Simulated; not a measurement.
# GeS, BLYP: a self-consistent calculation at fixed positions

Program: an electronic-structure code (development build), plane waves with its own PAW datasets. The cell is a known structure type with other elements put in, at an estimated volume, with no exact symmetry. It was generated, and needn't be a real material.

## Input

Lengths are in Å, energies in eV and positions fractional. Keys for the starting density, mixing and convergence are left out.

```yaml
crystal:
  lattice:
    - [-0.03552279, 2.62207233, 2.44365025]
    - [2.71026728, -0.1083496, 2.51647706]
    - [2.66064681, 2.64527867, -0.05872913]
  atoms:
    - { symbol: Ge, position: [0.965383, 0.047037, 0.011335] }
    - { symbol: S, position: [0.479702, 0.480327, 0.4804] }
kpoints:
  mp_grid: { grid: [6, 6, 6], shift: [0.0, 0.0, 0.5] }
magnetization:
  spin_polarized: false
scf:
  occupations: { method: cold, width: 0.022 }
  lower_state_search: "off"
hamiltonian:
  pseudopotentials: { kind: paw }
  xc: blyp
basis:
  ecutwfc: 420
```

## Result

- Free energy: -5211.8062 eV per cell, -2605.9031 eV per atom (its zero depends on the PAW datasets)
- Energy extrapolated to zero smearing: -5211.8062 eV per cell
- Valence electrons: 20
- k-points at the start of the run: 108
- Spin: not polarised

Electrons near each atom are the smooth valence density's integral over a sphere (radii in Å: Ge 1.40, S 1.32). The spheres may overlap, only waves up to 11 Å⁻¹ are summed, and the values aren't ionic charges.

| Atom | Electrons |
|---|---|
| Ge 1 | 12.83 |
| S 2 | 5.44 |

Long-wave Fourier components of the smooth valence density, as its integral over the cell times exp(-iG·r), in electrons:

| h k l | d, Å | Re | Im |
|---|---|---|---|
| 0 1 0 | 3.124 | 6.61 | -3.19 |
| 0 0 1 | 3.051 | 6.97 | -1.02 |
| 1 0 0 | 3.007 | 6.77 | 1.74 |
| 1 1 1 | 2.958 | 7.05 | -2.33 |
| 0 1 1 | 2.702 | 10.6 | -2.65 |
| 1 0 1 | 2.684 | 11.0 | 1.86 |
| 1 1 0 | 2.507 | 10.4 | -0.16 |
| 1 -1 0 | 1.935 | 6.92 | 3.48 |
| 0 1 -1 | 1.880 | 7.36 | -1.52 |
| 1 1 2 | 1.875 | 7.28 | -1.22 |
| 1 2 1 | 1.842 | 6.59 | -2.65 |
| 1 0 -1 | 1.834 | 7.01 | 1.94 |
| 2 1 1 | 1.788 | 6.98 | 0.67 |
| 1 -1 1 | 1.648 | 5.41 | 2.68 |

This state isn't known to be the ground state.
